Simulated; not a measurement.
# GeO4Ca2, r2SCAN: a self-consistent calculation at fixed positions

Program: an electronic-structure code (development build), plane waves with its own PAW datasets. The cell is strained, with displaced atoms. It was generated, and needn't be a real material.

## Input

Lengths are in Å, energies in eV and positions fractional. Keys for the starting density, mixing and convergence are left out.

```yaml
crystal:
  lattice:
    - [-0.000668, 3.715147, -0.002874]
    - [3.708627, -0.000668, 0.002522]
    - [1.84993, 1.861853, -5.959788]
  atoms:
    - { symbol: Ge, position: [0.956069, 0.029103, 0.989077] }
    - { symbol: O, position: [0.17314, 0.133215, 0.69642] }
    - { symbol: O, position: [0.83408, 0.892312, 0.317107] }
    - { symbol: O, position: [0.008759, 0.548018, 0.990084] }
    - { symbol: O, position: [0.490524, 0.976538, 0.00287] }
    - { symbol: Ca, position: [0.325028, 0.343625, 0.264961] }
    - { symbol: Ca, position: [0.645119, 0.64975, 0.726051] }
kpoints:
  mp_grid: { grid: [5, 5, 3], shift: [0.0, 0.0, 0.0] }
magnetization:
  spin_polarized: false
scf:
  occupations: { method: fermi_dirac }
  lower_state_search: "off"
hamiltonian:
  pseudopotentials: { kind: paw }
  xc: r2scan
basis:
  ecutwfc: 500
```

## Result

- Free energy: -10227.9379 eV per cell, -1461.1340 eV per atom (its zero depends on the PAW datasets)
- Energy extrapolated to zero smearing: -10227.9379 eV per cell
- Valence electrons: 58
- k-points at the start of the run: 38
- Spin: not polarised

Electrons near each atom are the smooth valence density's integral over a sphere (radii in Å: Ge 1.40, O 0.95, Ca 1.40). The spheres may overlap, only waves up to 11 Å⁻¹ are summed, and the values aren't ionic charges.

| Atom | Electrons |
|---|---|
| Ge 1 | 15.25 |
| O 2 | 5.78 |
| O 3 | 5.71 |
| O 4 | 5.91 |
| O 5 | 5.95 |
| Ca 6 | 8.54 |
| Ca 7 | 8.53 |

Long-wave Fourier components of the smooth valence density, as the integral over the cell of the density times exp(-iG·r), in electrons:

| h k l | d, Å | Re | Im |
|---|---|---|---|
| 0 0 1 | 5.960 | 17.3 | 1.19 |
| 1 0 1 | 3.548 | 6.25 | 1.70 |
| 1 0 0 | 3.545 | 7.95 | 1.50 |
| 0 1 0 | 3.542 | 10.3 | -0.40 |
| 0 1 1 | 3.540 | 4.47 | -0.28 |
| 0 0 2 | 2.980 | 0.86 | 1.66 |
| 1 0 2 | 2.716 | 7.43 | 5.83 |
| 0 1 -1 | 2.713 | 10.3 | 0.22 |
| 1 0 -1 | 2.712 | 9.55 | 1.48 |
| 0 1 2 | 2.709 | 8.27 | 2.84 |
| 1 -1 0 | 2.625 | 17.5 | 4.48 |
| 1 1 1 | 2.624 | 18.2 | 2.03 |
| 1 -1 1 | 2.404 | -1.56 | 3.41 |
| 1 1 2 | 2.402 | -1.72 | 3.11 |

This state isn't known to be the ground state.
